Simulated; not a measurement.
# Co3S2Sn2, PBE0: a self-consistent calculation at fixed positions

Program: an electronic-structure code (development build), plane waves with its own PAW datasets. The cell is strained, with displaced atoms. It was generated, and needn't be a real material.

## Input

Lengths are in Å, energies in eV and positions fractional. Keys for the starting density, mixing and convergence are left out.

```yaml
crystal:
  lattice:
    - [2.67302, 4.555715, -0.12133]
    - [-2.804986, 4.631906, -0.002816]
    - [-0.052811, -3.12108, 4.427255]
  atoms:
    - { symbol: Co, position: [0.0023, 0.035512, 0.49079] }
    - { symbol: Co, position: [0.535605, 0.968102, 0.516481] }
    - { symbol: Co, position: [0.95687, 0.482051, 0.452309] }
    - { symbol: S, position: [0.290335, 0.271345, 0.83767] }
    - { symbol: S, position: [0.694542, 0.749584, 0.158873] }
    - { symbol: Sn, position: [0.519558, 0.525282, 0.542194] }
    - { symbol: Sn, position: [0.007107, 0.984899, 0.000264] }
kpoints:
  mp_grid: { grid: [3, 2, 3], shift: [0, 0, 0] }
magnetization:
  spin_polarized: false
scf:
  occupations: { method: fermi_dirac }
hamiltonian:
  pseudopotentials: { kind: paw }
  xc: pbe0
basis:
  ecutwfc: 420
```

## Result

The hybrid ran on the mesh above. Its free energy and density were then corrected to a 4×4×4 mesh, by adding the change that a PBE run showed between the two meshes.

- Free energy: -29233.4861 eV per cell, -4176.2123 eV per atom (its zero depends on the PAW datasets)
- Valence electrons: 91
- k-points at the start of the run: 10
- Spin: not polarised

Electrons near each atom are the smooth valence density's integral over a sphere (radii in Å: Co 1.39, S 1.32, Sn 1.40). The spheres may overlap, only waves up to 11 Å⁻¹ are summed, and the values aren't ionic charges.

| Atom | Electrons |
|---|---|
| Co 1 | 17.42 |
| Co 2 | 17.35 |
| Co 3 | 17.17 |
| S 4 | 5.68 |
| S 5 | 5.72 |
| Sn 6 | 12.25 |
| Sn 7 | 12.22 |

Long-wave Fourier components of the smooth valence density, as its integral over the cell times exp(-iG·r), in electrons:

| h k l | d, Å | Re | Im |
|---|---|---|---|
| 0 1 0 | 4.512 | 13.7 | 0.69 |
| 0 0 1 | 4.381 | -38.6 | -0.92 |
| 1 1 -1 | 4.372 | 13.6 | 7.50 |
| 1 0 0 | 4.308 | 12.1 | 7.67 |
| 1 0 -1 | 3.887 | -1.77 | 0.44 |
| 0 1 -1 | 3.813 | -0.08 | -0.55 |
| 1 1 0 | 3.716 | -1.08 | -10.3 |
| 1 -1 0 | 2.736 | 7.94 | 5.31 |
| 0 1 1 | 2.736 | 4.84 | 3.07 |
| 1 1 -2 | 2.708 | 5.35 | -1.75 |
| 1 2 -1 | 2.705 | 8.11 | 6.35 |
| 2 1 -1 | 2.639 | 6.44 | 8.57 |
| 1 0 1 | 2.619 | 5.80 | -13.6 |
| 1 -1 -1 | 2.368 | 11.7 | -9.36 |

This state isn't known to be the ground state.
